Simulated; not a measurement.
# Rh2Cd2Ce, r2SCAN +U: a self-consistent calculation at fixed positions

Program: an electronic-structure code (development build), plane waves with its own PAW datasets. The cell is a crystal's, with a point defect. It was generated, and needn't be a real material.

## Input

Lengths are in Å, energies in eV and positions fractional. Keys for the starting density, mixing and convergence are left out.

```yaml
crystal:
  lattice:
    - [3.081149, 5.343794, -0.032009]
    - [-3.047097, 5.324134, 0.011523]
    - [-0.023558, -0.006401, 3.358431]
  atoms:
    - { symbol: Rh, position: [0.489948, 0.478367, 0.541511] }
    - { symbol: Rh, position: [0.514959, 0.988458, 0.57221] }
    - { symbol: Cd, position: [0.316032, 0.334497, 0.958237] }
    - { symbol: Cd, position: [0.716981, 0.64592, 0.97681] }
    - { symbol: Ce, position: [0.007055, 0.003633, 0.987805] }
kpoints:
  mp_grid: { grid: [4, 4, 5], shift: [0.0, 0.5, 0.0] }
magnetization:
  spin_polarized: false
scf:
  occupations: { method: fermi_dirac }
  lower_state_search: standard
hamiltonian:
  pseudopotentials: { kind: paw }
  xc: r2scan
  hubbard:
    projectors: all-electron-ortho-atomic
    sites: [{ species: Cd, l: d, u_eff: 3.52 }]
basis:
  ecutwfc: 500
```

## Result

- Free energy: -35953.4019 eV per cell, -7190.6804 eV per atom (its zero depends on the PAW datasets)
- Energy extrapolated to zero smearing: -35953.2364 eV per cell
- Valence electrons: 86
- k-points at the start of the run: 40
- Spin: not polarised

Electrons near each atom are the smooth valence density's integral over a sphere (radii in Å: Rh 1.40, Cd 1.40, Ce 1.40). The spheres may overlap, only waves up to 11 Å⁻¹ are summed, and the values aren't ionic charges.

| Atom | Electrons |
|---|---|
| Rh 1 | 16.47 |
| Rh 2 | 16.57 |
| Cd 3 | 19.47 |
| Cd 4 | 19.13 |
| Ce 5 | 9.22 |

Eigenvalues of the Hubbard occupation matrices (for one spin):

- Cd 3 4d: 0.99 0.99 0.99 1.00 1.00
- Cd 4 4d: 0.99 1.00 1.00 1.00 1.00

Long-wave Fourier components of the smooth valence density, as its integral over the cell times exp(-iG·r), in electrons:

| h k l | d, Å | Re | Im |
|---|---|---|---|
| 1 1 0 | 5.334 | -13.3 | 3.55 |
| 1 0 0 | 5.328 | -31.3 | 1.18 |
| 0 1 0 | 5.299 | -10.8 | -2.30 |
| 0 0 1 | 3.358 | 11.6 | 14.5 |
| 2 1 0 | 3.084 | 30.4 | -8.37 |
| 1 2 0 | 3.067 | 10.7 | -4.09 |
| 1 -1 0 | 3.064 | 30.6 | -3.40 |
| 1 0 -1 | 2.859 | 14.5 | 9.31 |
| 0 1 1 | 2.850 | -7.97 | -0.67 |
| 1 1 -1 | 2.847 | -10.2 | 2.77 |
| 1 1 1 | 2.837 | -14.0 | -6.79 |
| 0 1 -1 | 2.823 | -10.8 | 0.63 |
| 1 0 1 | 2.823 | 16.2 | -7.85 |
| 2 2 0 | 2.667 | 16.4 | 3.31 |

This state isn't known to be the ground state.
